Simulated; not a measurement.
# TaF3, a composed functional: a self-consistent calculation at fixed positions

Program: an electronic-structure code (development build), plane waves with its own PAW datasets. The cell matches entry 2311073 of the Crystallography Open Database, at 0.970 times its volume per atom.

## Input

Lengths are in Å, energies in eV and positions fractional. Keys for the starting density, mixing and convergence are left out.

```yaml
crystal:
  lattice:
    - [3.86194714, 0.0, 0.0]
    - [0.0, 3.86194714, 0.0]
    - [0.0, 0.0, 3.86194714]
  atoms:
    - { symbol: Ta, position: [0.0, 0.0, 0.0] }
    - { symbol: F, position: [0.5, 0.0, 0.0] }
    - { symbol: F, position: [0.0, 0.5, 0.0] }
    - { symbol: F, position: [0.0, 0.0, 0.5] }
kpoints:
  mp_grid: { grid: [5, 5, 5], shift: [0.5, 0.5, 0.5] }
magnetization:
  spin_polarized: false
scf:
  occupations: { method: fermi_dirac }
  lower_state_search: "off"
hamiltonian:
  pseudopotentials: { kind: paw }
  xc: { exchange: slater, correlation: pbe }
basis:
  ecutwfc: 420
```

## Result

- Free energy: -11951.6556 eV per cell, -2987.9139 eV per atom (its zero depends on the PAW datasets)
- Energy extrapolated to zero smearing: -11951.5895 eV per cell
- Valence electrons: 34
- k-points at the start of the run: 10
- Spin: not polarised

Electrons near each atom are the smooth valence density's integral over a sphere (radii in Å: Ta 1.40, F 0.96). The spheres may overlap, only waves up to 11 Å⁻¹ are summed, and the values aren't ionic charges.

| Atom | Electrons |
|---|---|
| Ta 1 | 12.46 |
| F 2 | 6.81 |
| F 3 | 6.81 |
| F 4 | 6.81 |

Long-wave Fourier components of the smooth valence density, as its integral over the cell times exp(-iG·r), in electrons:

| h k l | d, Å | Re | Im |
|---|---|---|---|
| 0 0 1 | 3.862 | 14.3 | 0.00 |
| 0 1 0 | 3.862 | 14.3 | 0.00 |
| 1 0 0 | 3.862 | 14.3 | 0.00 |
| 0 1 1 | 2.731 | 0.79 | 0.00 |
| 0 1 -1 | 2.731 | 0.79 | 0.00 |
| 1 0 1 | 2.731 | 0.79 | 0.00 |
| 1 0 -1 | 2.731 | 0.79 | 0.00 |
| 1 1 0 | 2.731 | 0.79 | 0.00 |
| 1 -1 0 | 2.731 | 0.79 | 0.00 |
| 1 1 1 | 2.230 | -8.79 | 0.00 |
| 1 1 -1 | 2.230 | -8.79 | 0.00 |
| 1 -1 1 | 2.230 | -8.79 | 0.00 |
| 1 -1 -1 | 2.230 | -8.79 | 0.00 |
| 0 0 2 | 1.931 | 14.7 | 0.00 |

This state isn't known to be the ground state.
